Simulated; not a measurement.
# Bi2Au4TlClO4, a composed functional: a self-consistent calculation at fixed positions

Program: an electronic-structure code (development build), plane waves with its own PAW datasets. The cell is a stack of two films. It was generated, and needn't be a real material.

## Input

Lengths are in Å, energies in eV and positions fractional. Keys for the starting density, mixing and convergence are left out.

```yaml
crystal:
  lattice:
    - [5.595246, -0.09932, 0.039073]
    - [2.71161, 4.816908, 0.006692]
    - [0.066063, -0.025077, 9.918761]
  atoms:
    - { symbol: Bi, position: [0.32995, 0.416541, 0.099613] }
    - { symbol: Bi, position: [0.683743, 0.736495, 0.229424] }
    - { symbol: Au, position: [0.153844, 0.255658, 0.418495] }
    - { symbol: Au, position: [0.169346, 0.733628, 0.429354] }
    - { symbol: Au, position: [0.642643, 0.258611, 0.411695] }
    - { symbol: Au, position: [0.982073, 0.097043, 0.157393] }
    - { symbol: Tl, position: [0.771998, 0.960177, 0.608806] }
    - { symbol: Cl, position: [0.453866, 0.634363, 0.825803] }
    - { symbol: O, position: [0.586551, 0.809847, 0.875422] }
    - { symbol: O, position: [0.08723, 0.803636, 0.87068] }
    - { symbol: O, position: [0.439408, 0.639487, 0.662411] }
    - { symbol: O, position: [0.626611, 0.278507, 0.881832] }
kpoints:
  mp_grid: { grid: [4, 4, 2], shift: [0.0, 0.5, 0.5] }
magnetization:
  spin_polarized: false
scf:
  occupations: { method: fermi_dirac }
  lower_state_search: "off"
hamiltonian:
  pseudopotentials: { kind: paw }
  xc: { exchange: r2scan, correlation: pbe }
basis:
  ecutwfc: 500
```

## Result

- Free energy: -92263.6100 eV per cell, -7688.6342 eV per atom (its zero depends on the PAW datasets)
- Energy extrapolated to zero smearing: -92263.5514 eV per cell
- Valence electrons: 150
- k-points at the start of the run: 16
- Spin: not polarised

Electrons near each atom are the smooth valence density's integral over a sphere (radii in Å: Bi 1.40, Au 1.40, Tl 1.40, Cl 1.28, O 0.95). The spheres may overlap, only waves up to 11 Å⁻¹ are summed, and the values aren't ionic charges.

| Atom | Electrons |
|---|---|
| Bi 1 | 12.55 |
| Bi 2 | 12.63 |
| Au 3 | 17.81 |
| Au 4 | 17.87 |
| Au 5 | 17.96 |
| Au 6 | 17.66 |
| Tl 7 | 11.31 |
| Cl 8 | 7.53 |
| O 9 | 5.70 |
| O 10 | 5.43 |
| O 11 | 5.65 |
| O 12 | 5.47 |

Long-wave Fourier components of the smooth valence density, as its integral over the cell times exp(-iG·r), in electrons:

| h k l | d, Å | Re | Im |
|---|---|---|---|
| 0 0 1 | 9.918 | -21.4 | -32.5 |
| 0 0 2 | 4.959 | 8.21 | 17.4 |
| 1 0 0 | 4.924 | 0.19 | -1.95 |
| 0 1 0 | 4.864 | 4.75 | -3.96 |
| 1 1 0 | 4.776 | 27.9 | 15.7 |
| 1 0 1 | 4.436 | -11.1 | -13.9 |
| 1 0 -1 | 4.386 | -0.47 | 20.4 |
| 0 1 -1 | 4.376 | 17.0 | 5.93 |
| 0 1 1 | 4.359 | -23.0 | 4.86 |
| 1 1 1 | 4.319 | -5.58 | -6.29 |
| 1 1 -1 | 4.288 | 2.93 | -11.4 |
| 1 0 2 | 3.519 | 13.7 | -22.2 |
| 0 1 -2 | 3.481 | -5.82 | -6.38 |
| 1 0 -2 | 3.469 | -3.51 | -9.63 |

This state isn't known to be the ground state.
